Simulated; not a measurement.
# Li4Cl4, r2SCAN: a self-consistent calculation at fixed positions

Program: an electronic-structure code (development build), plane waves with its own PAW datasets. The cell is a known structure type with other elements put in, at an estimated volume, with no exact symmetry. It was generated, and needn't be a real material.

## Input

Lengths are in Å, energies in eV and positions fractional. Keys for the starting density, mixing and convergence are left out.

```yaml
crystal:
  lattice:
    - [-2.53768753, 5.0410618, 2.57803719]
    - [2.54841017, -2.50293683, 5.1316089]
    - [2.57099837, 2.53485367, 0.00466432]
  atoms:
    - { symbol: Li, position: [0.941876, 0.984593, 0.018833] }
    - { symbol: Li, position: [0.018733, 0.528556, 0.447499] }
    - { symbol: Li, position: [0.525901, 0.750573, 0.683177] }
    - { symbol: Li, position: [0.515242, 0.231853, 0.240534] }
    - { symbol: Cl, position: [0.177174, 0.369579, 0.910902] }
    - { symbol: Cl, position: [0.243038, 0.845053, 0.427133] }
    - { symbol: Cl, position: [0.770152, 0.138176, 0.611191] }
    - { symbol: Cl, position: [0.764051, 0.6233, 0.119195] }
kpoints:
  mp_grid: { grid: [3, 3, 5], shift: [0.5, 0.5, 0.5] }
magnetization:
  spin_polarized: false
scf:
  occupations: { method: fermi_dirac }
  lower_state_search: "off"
hamiltonian:
  pseudopotentials: { kind: paw }
  xc: r2scan
basis:
  ecutwfc: 500
```

## Result

- Free energy: -5170.3208 eV per cell, -646.2901 eV per atom (its zero depends on the PAW datasets)
- Energy extrapolated to zero smearing: -5170.3208 eV per cell
- Valence electrons: 40
- k-points at the start of the run: 23
- Spin: not polarised

Electrons near each atom are the smooth valence density's integral over a sphere (radii in Å: Li 1.40, Cl 1.28). The spheres may overlap, only waves up to 11 Å⁻¹ are summed, and the values aren't ionic charges.

| Atom | Electrons |
|---|---|
| Li 1 | 2.88 |
| Li 2 | 3.17 |
| Li 3 | 2.70 |
| Li 4 | 2.51 |
| Cl 5 | 6.30 |
| Cl 6 | 6.30 |
| Cl 7 | 6.32 |
| Cl 8 | 6.32 |

Long-wave Fourier components of the smooth valence density, as its integral over the cell times exp(-iG·r), in electrons:

| h k l | d, Å | Re | Im |
|---|---|---|---|
| 0 1 0 | 6.171 | -0.84 | 0.92 |
| 1 0 0 | 5.880 | 4.10 | 1.64 |
| 1 -1 0 | 4.645 | -2.83 | 2.17 |
| 1 1 0 | 3.953 | -0.70 | -0.05 |
| 0 0 1 | 3.461 | -0.96 | -0.82 |
| 1 0 1 | 3.441 | 2.18 | 1.54 |
| 0 1 1 | 3.092 | -1.17 | -0.74 |
| 0 2 0 | 3.086 | -2.20 | -0.93 |
| 1 -1 1 | 3.057 | 0.88 | 0.33 |
| 1 1 1 | 2.957 | -6.72 | 1.29 |
| 0 1 -1 | 2.950 | -6.49 | -3.17 |
| 2 0 0 | 2.940 | -5.77 | -1.77 |
| 1 -2 0 | 2.932 | -6.28 | -0.06 |
| 2 -1 0 | 2.837 | 0.86 | 4.00 |

This state isn't known to be the ground state.
